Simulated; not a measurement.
# Bi4Cu4, PBE: a self-consistent calculation at fixed positions

Program: an electronic-structure code (development build), plane waves with its own PAW datasets. The cell is strained, with displaced atoms. It was generated, and needn't be a real material.

## Input

Lengths are in Å, energies in eV and positions fractional. Keys for the starting density, mixing and convergence are left out.

```yaml
crystal:
  lattice:
    - [5.293096, 0.041007, -0.014161]
    - [0.033435, 4.163025, 0.011426]
    - [-0.021469, 0.021245, 7.953908]
  atoms:
    - { symbol: Bi, position: [0.199074, 0.503249, 0.207571] }
    - { symbol: Bi, position: [0.749491, 0.469541, 0.824947] }
    - { symbol: Cu, position: [0.239601, 0.009284, 0.419058] }
    - { symbol: Cu, position: [0.74285, 0.047141, 0.573451] }
    - { symbol: Bi, position: [0.240401, 0.01701, 0.736109] }
    - { symbol: Bi, position: [0.727113, 0.935351, 0.253725] }
    - { symbol: Cu, position: [0.023016, 0.469546, 0.546421] }
    - { symbol: Cu, position: [0.468602, 0.460986, 0.457437] }
kpoints:
  mp_grid: { grid: [4, 4, 3], shift: [0.0, 0.0, 0.5] }
magnetization:
  spin_polarized: false
scf:
  occupations: { method: fermi_dirac }
  lower_state_search: "off"
hamiltonian:
  pseudopotentials: { kind: paw }
  xc: pbe
basis:
  ecutwfc: 420
```

## Result

- Free energy: -76085.0974 eV per cell, -9510.6372 eV per atom (its zero depends on the PAW datasets)
- Energy extrapolated to zero smearing: -76085.0527 eV per cell
- Valence electrons: 136
- k-points at the start of the run: 26
- Spin: not polarised

Electrons near each atom are the smooth valence density's integral over a sphere (radii in Å: Bi 1.40, Cu 1.40). The spheres may overlap, only waves up to 11 Å⁻¹ are summed, and the values aren't ionic charges.

| Atom | Electrons |
|---|---|
| Bi 1 | 12.99 |
| Bi 2 | 12.85 |
| Cu 3 | 18.91 |
| Cu 4 | 18.70 |
| Bi 5 | 12.89 |
| Bi 6 | 12.84 |
| Cu 7 | 18.77 |
| Cu 8 | 18.84 |

Long-wave Fourier components of the smooth valence density, as the integral over the cell of the density times exp(-iG·r), in electrons:

| h k l | d, Å | Re | Im |
|---|---|---|---|
| 0 0 1 | 7.954 | -59.0 | -1.37 |
| 1 0 0 | 5.293 | 3.22 | -5.37 |
| 1 0 -1 | 4.417 | 14.3 | 0.87 |
| 1 0 1 | 4.395 | -13.2 | 15.0 |
| 0 1 0 | 4.163 | -0.69 | -11.6 |
| 0 0 2 | 3.977 | 11.0 | 1.95 |
| 0 1 1 | 3.696 | 2.57 | 11.0 |
| 0 1 -1 | 3.680 | -13.5 | 10.6 |
| 1 1 0 | 3.297 | -3.38 | 3.84 |
| 1 -1 0 | 3.247 | -3.19 | 3.01 |
| 1 0 -2 | 3.188 | -14.0 | 14.5 |
| 1 0 2 | 3.171 | 10.5 | -17.0 |
| 1 1 1 | 3.047 | 15.7 | -4.98 |
| 1 1 -1 | 3.045 | -19.5 | -7.64 |

This state isn't known to be the ground state.
